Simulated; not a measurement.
# Sm, PBEsol +U with spin-orbit coupling: a self-consistent calculation at fixed positions

Program: an electronic-structure code (development build), plane waves with its own PAW datasets. The cell is a known structure type with other elements put in, at an estimated volume. It was generated, and needn't be a real material.

## Input

Lengths are in Å, energies in eV and positions fractional. Keys for the starting density, mixing and convergence are left out.

```yaml
crystal:
  lattice:
    - [-1.969435, 1.969435, 1.969435]
    - [1.969435, -1.969435, 1.969435]
    - [1.969435, 1.969435, -1.969435]
  atoms:
    - { symbol: Sm, position: [0.0, 0.0, 0.0] }
kpoints:
  mp_grid: { grid: [6, 6, 6], shift: [0.5, 0.5, 0.5] }
magnetization:
  noncollinear: true
  spin_orbit: true
scf:
  occupations: { method: fermi_dirac, width: 0.016 }
hamiltonian:
  pseudopotentials: { kind: paw_fr }
  xc: pbesol
  hubbard:
    projectors: all-electron-ortho-atomic
    sites: [{ species: Sm, l: f, u_eff: 4.37 }]
basis:
  ecutwfc: 420
```

## Result

- Free energy: -8148.3565 eV per cell, -8148.3565 eV per atom (its zero depends on the PAW datasets)
- Energy extrapolated to zero smearing: -8148.3553 eV per cell
- Valence electrons: 16
- k-points at the start of the run: 14
- Spin: spinor wavefunctions, with every site's spin moment under 0.01 μB

Electrons near each atom are the smooth valence density's integral over a sphere (radii in Å: Sm 1.40). The spheres may overlap, only waves up to 11 Å⁻¹ are summed, and the values aren't ionic charges.

| Atom | Electrons |
|---|---|
| Sm 1 | 13.87 |

Eigenvalues of the Hubbard occupation matrices (spin and orbital together):

- Sm 1 4f: 0.00 0.00 0.00 0.00 0.00 0.00 0.00 0.00 0.95 0.95 0.96 0.96 0.96 0.96

Long-wave Fourier components of the smooth valence density, as its integral over the cell times exp(-iG·r), in electrons:

| h k l | d, Å | Re | Im |
|---|---|---|---|
| 0 0 1 | 2.785 | 8.10 | 0.00 |
| 0 1 0 | 2.785 | 8.10 | 0.00 |
| 0 1 -1 | 2.785 | 8.10 | 0.00 |
| 1 0 0 | 2.785 | 8.10 | 0.00 |
| 1 0 -1 | 2.785 | 8.10 | 0.00 |
| 1 -1 0 | 2.785 | 8.10 | 0.00 |
| 1 1 -1 | 1.969 | 5.13 | 0.00 |
| 1 -1 1 | 1.969 | 5.13 | 0.00 |
| 1 -1 -1 | 1.969 | 5.13 | 0.00 |
| 0 1 1 | 1.608 | 3.24 | 0.00 |
| 0 1 -2 | 1.608 | 3.24 | 0.00 |
| 1 0 1 | 1.608 | 3.24 | 0.00 |
| 1 0 -2 | 1.608 | 3.24 | 0.00 |
| 1 -2 0 | 1.608 | 3.24 | 0.00 |

A later search on this cell and these settings reached a state 4029 meV per atom lower, so the state above isn't the ground state. An open f shell has many self-consistent states, and a run often ends in a higher one.
